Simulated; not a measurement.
# Ru4S8, r2SCAN: a self-consistent calculation at fixed positions

Program: an electronic-structure code (development build), plane waves with its own PAW datasets. The cell matches entry 9014377 of the Crystallography Open Database, at 1.006 times its volume per atom.

## Input

Lengths are in Å, energies in eV and positions fractional. Keys for the starting density, mixing and convergence are left out.

```yaml
crystal:
  lattice:
    - [5.58202675, 0.0, 0.0]
    - [0.0, 5.58202675, 0.0]
    - [0.0, 0.0, 5.58202675]
  atoms:
    - { symbol: Ru, position: [0.0, 0.0, 0.0] }
    - { symbol: Ru, position: [0.5, 0.0, 0.5] }
    - { symbol: Ru, position: [0.5, 0.5, 0.0] }
    - { symbol: Ru, position: [0.0, 0.5, 0.5] }
    - { symbol: S, position: [0.625, 0.625, 0.625] }
    - { symbol: S, position: [0.875, 0.375, 0.125] }
    - { symbol: S, position: [0.125, 0.875, 0.375] }
    - { symbol: S, position: [0.375, 0.125, 0.875] }
    - { symbol: S, position: [0.375, 0.375, 0.375] }
    - { symbol: S, position: [0.125, 0.625, 0.875] }
    - { symbol: S, position: [0.875, 0.125, 0.625] }
    - { symbol: S, position: [0.625, 0.875, 0.125] }
kpoints:
  mp_grid: { grid: [3, 3, 3], shift: [0.5, 0.5, 0.5] }
magnetization:
  spin_polarized: false
scf:
  occupations: { method: gaussian, width: 0.1965 }
hamiltonian:
  pseudopotentials: { kind: paw }
  xc: r2scan
basis:
  ecutwfc: 500
```

## Result

- Free energy: -30816.9363 eV per cell, -2568.0780 eV per atom (its zero depends on the PAW datasets)
- Energy extrapolated to zero smearing: -30816.9358 eV per cell
- Valence electrons: 112
- k-points at the start of the run: 4
- Spin: not polarised

Electrons near each atom are the smooth valence density's integral over a sphere (radii in Å: Ru 1.40, S 1.32). The spheres may overlap, only waves up to 11 Å⁻¹ are summed, and the values aren't ionic charges.

| Atom | Electrons |
|---|---|
| Ru 1 | 15.73 |
| Ru 2 | 15.73 |
| Ru 3 | 15.73 |
| Ru 4 | 15.73 |
| S 5 | 5.62 |
| S 6 | 5.62 |
| S 7 | 5.62 |
| S 8 | 5.62 |
| S 9 | 5.62 |
| S 10 | 5.62 |
| S 11 | 5.62 |
| S 12 | 5.62 |

Long-wave Fourier components of the smooth valence density, as its integral over the cell times exp(-iG·r), in electrons:

| h k l | d, Å | Re | Im |
|---|---|---|---|
| 1 1 1 | 3.223 | 33.0 | 0.00 |
| 1 1 -1 | 3.223 | 33.0 | 0.00 |
| 1 -1 1 | 3.223 | 33.0 | 0.00 |
| 1 -1 -1 | 3.223 | 33.0 | 0.00 |
| 0 0 2 | 2.791 | 36.1 | 0.00 |
| 0 2 0 | 2.791 | 36.1 | 0.00 |
| 2 0 0 | 2.791 | 36.1 | 0.00 |
| 0 2 1 | 2.496 | 9.78 | 0.00 |
| 0 2 -1 | 2.496 | -9.78 | 0.00 |
| 1 0 2 | 2.496 | 9.78 | 0.00 |
| 1 0 -2 | 2.496 | -9.78 | 0.00 |
| 2 1 0 | 2.496 | 9.78 | 0.00 |
| 2 -1 0 | 2.496 | -9.78 | 0.00 |
| 1 2 1 | 2.279 | -5.46 | 0.00 |

This state isn't known to be the ground state.
